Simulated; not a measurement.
# N4OsO4CaGeLi2, r2SCAN: a self-consistent calculation at fixed positions

Program: an electronic-structure code (development build), plane waves with its own PAW datasets. The cell is a stack of two films. It was generated, and needn't be a real material.

## Input

Lengths are in Å, energies in eV and positions fractional. Keys for the starting density, mixing and convergence are left out.

```yaml
crystal:
  lattice:
    - [5.12852, 0.082807, -0.028284]
    - [-2.325922, -4.418091, 0.01212]
    - [-0.051294, 0.000671, 9.214137]
  atoms:
    - { symbol: "N", position: [0.42111, 0.857729, 0.268669] }
    - { symbol: "N", position: [0.831266, 0.564111, 0.19629] }
    - { symbol: "N", position: [0.182449, 0.30834, 0.094539] }
    - { symbol: "N", position: [0.077222, 0.270138, 0.380489] }
    - { symbol: Os, position: [0.115699, 0.501585, 0.227077] }
    - { symbol: O, position: [0.205227, 0.117046, 0.753651] }
    - { symbol: O, position: [0.610562, 0.884379, 0.603456] }
    - { symbol: O, position: [0.937225, 0.544239, 0.559185] }
    - { symbol: O, position: [0.800823, 0.525074, 0.882682] }
    - { symbol: Ca, position: [0.288863, 0.606082, 0.816716] }
    - { symbol: Ge, position: [0.989149, 0.930874, 0.589862] }
    - { symbol: Li, position: [0.636427, 0.26321, 0.699961] }
    - { symbol: Li, position: [0.946217, 0.966907, 0.930917] }
kpoints:
  mp_grid: { grid: [4, 4, 2], shift: [0.5, 0.5, 0.5] }
magnetization:
  spin_polarized: false
scf:
  occupations: { method: fermi_dirac, width: 0.0525 }
  lower_state_search: "off"
hamiltonian:
  pseudopotentials: { kind: paw }
  xc: r2scan
basis:
  ecutwfc: 500
```

## Result

- Free energy: -21737.1805 eV per cell, -1672.0908 eV per atom (its zero depends on the PAW datasets)
- Energy extrapolated to zero smearing: -21737.1252 eV per cell
- Valence electrons: 90
- k-points at the start of the run: 16
- Spin: not polarised

Electrons near each atom are the smooth valence density's integral over a sphere (radii in Å: N 1.02, Os 1.40, O 0.95, Ca 1.40, Ge 1.40, Li 1.40). The spheres may overlap, only waves up to 11 Å⁻¹ are summed, and the values aren't ionic charges.

| Atom | Electrons |
|---|---|
| N 1 | 4.71 |
| N 2 | 4.97 |
| N 3 | 4.97 |
| N 4 | 4.69 |
| Os 5 | 17.02 |
| O 6 | 5.70 |
| O 7 | 5.60 |
| O 8 | 5.54 |
| O 9 | 5.48 |
| Ca 10 | 8.37 |
| Ge 11 | 13.58 |
| Li 12 | 3.36 |
| Li 13 | 2.98 |

Long-wave Fourier components of the smooth valence density, as its integral over the cell times exp(-iG·r), in electrons:

| h k l | d, Å | Re | Im |
|---|---|---|---|
| 0 0 1 | 9.214 | -7.87 | 4.70 |
| 0 0 2 | 4.607 | -17.0 | -12.6 |
| 1 0 0 | 4.499 | 26.7 | -10.2 |
| 0 1 0 | 4.380 | -11.1 | 6.51 |
| 1 -1 0 | 4.352 | -1.77 | 6.91 |
| 1 0 -1 | 4.059 | 0.17 | -1.40 |
| 1 0 1 | 4.027 | -12.8 | -9.78 |
| 0 1 -1 | 3.956 | -10.5 | -19.8 |
| 0 1 1 | 3.955 | -18.9 | 10.1 |
| 1 -1 -1 | 3.949 | -14.0 | -13.4 |
| 1 -1 1 | 3.921 | 8.25 | 14.4 |
| 1 0 -2 | 3.235 | -0.31 | 22.2 |
| 1 0 2 | 3.203 | 8.24 | 6.64 |
| 1 -1 -2 | 3.178 | 14.4 | -1.20 |

This state isn't known to be the ground state.
